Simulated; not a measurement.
# Zr4H4BPd3La, a composed functional: a self-consistent calculation at fixed positions

Program: an electronic-structure code (development build), plane waves with its own PAW datasets. The cell is a stack of two films. It was generated, and needn't be a real material.

## Input

Lengths are in Å, energies in eV and positions fractional. Keys for the starting density, mixing and convergence are left out.

```yaml
crystal:
  lattice:
    - [4.476576, -0.018285, -0.009917]
    - [0.017564, -4.314081, -0.002937]
    - [-0.020087, 0.006192, 9.136577]
  atoms:
    - { symbol: Zr, position: [0.617972, 0.975097, 0.485251] }
    - { symbol: Zr, position: [0.119409, 0.470285, 0.487877] }
    - { symbol: Zr, position: [0.619024, 0.468542, 0.214164] }
    - { symbol: Zr, position: [0.105744, 0.995888, 0.210191] }
    - { symbol: H, position: [0.364444, 0.738142, 0.345725] }
    - { symbol: H, position: [0.871469, 0.239935, 0.067005] }
    - { symbol: H, position: [0.871068, 0.719449, 0.355674] }
    - { symbol: H, position: [0.361096, 0.226967, 0.072705] }
    - { symbol: B, position: [0.251148, 0.707222, 0.689217] }
    - { symbol: Pd, position: [0.749499, 0.722244, 0.685496] }
    - { symbol: Pd, position: [0.253005, 0.711285, 0.8916] }
    - { symbol: Pd, position: [0.234699, 0.218739, 0.691618] }
    - { symbol: La, position: [0.757159, 0.219115, 0.890503] }
kpoints:
  mp_grid: { grid: [4, 4, 2], shift: [0.5, 0.5, 0.0] }
magnetization:
  spin_polarized: false
scf:
  occupations: { method: fermi_dirac, width: 0.0563 }
  lower_state_search: "off"
hamiltonian:
  pseudopotentials: { kind: paw }
  xc: { exchange: r2scan, correlation: pbe }
basis:
  ecutwfc: 500
```

## Result

- Free energy: -44218.0029 eV per cell, -3401.3848 eV per atom (its zero depends on the PAW datasets)
- Energy extrapolated to zero smearing: -44217.9651 eV per cell
- Valence electrons: 120
- k-points at the start of the run: 16
- Spin: not polarised

Electrons near each atom are the smooth valence density's integral over a sphere (radii in Å: Zr 1.40, H 0.66, B 1.15, Pd 1.40, La 1.40). The spheres may overlap, only waves up to 11 Å⁻¹ are summed, and the values aren't ionic charges.

| Atom | Electrons |
|---|---|
| Zr 1 | 10.44 |
| Zr 2 | 10.63 |
| Zr 3 | 10.12 |
| Zr 4 | 10.11 |
| H 5 | 0.77 |
| H 6 | 0.89 |
| H 7 | 0.79 |
| H 8 | 0.71 |
| B 9 | 3.54 |
| Pd 10 | 17.92 |
| Pd 11 | 17.67 |
| Pd 12 | 18.00 |
| La 13 | 8.55 |

Long-wave Fourier components of the smooth valence density, as its integral over the cell times exp(-iG·r), in electrons:

| h k l | d, Å | Re | Im |
|---|---|---|---|
| 0 0 1 | 9.136 | -9.24 | 25.6 |
| 0 0 2 | 4.568 | -16.1 | -5.50 |
| 1 0 0 | 4.476 | 1.85 | -9.71 |
| 0 1 0 | 4.314 | -2.35 | 8.00 |
| 1 0 -1 | 4.027 | -7.72 | -6.88 |
| 1 0 1 | 4.013 | 7.37 | -5.03 |
| 0 1 -1 | 3.903 | 6.31 | 4.00 |
| 0 1 1 | 3.899 | -8.24 | 0.59 |
| 1 0 -2 | 3.204 | -7.97 | 0.86 |
| 1 0 2 | 3.190 | 6.07 | -1.71 |
| 0 1 -2 | 3.139 | 8.22 | 2.89 |
| 0 1 2 | 3.134 | -8.86 | -1.49 |
| 1 1 0 | 3.119 | -6.30 | -2.13 |
| 1 -1 0 | 3.094 | 7.20 | 2.20 |

This state isn't known to be the ground state.
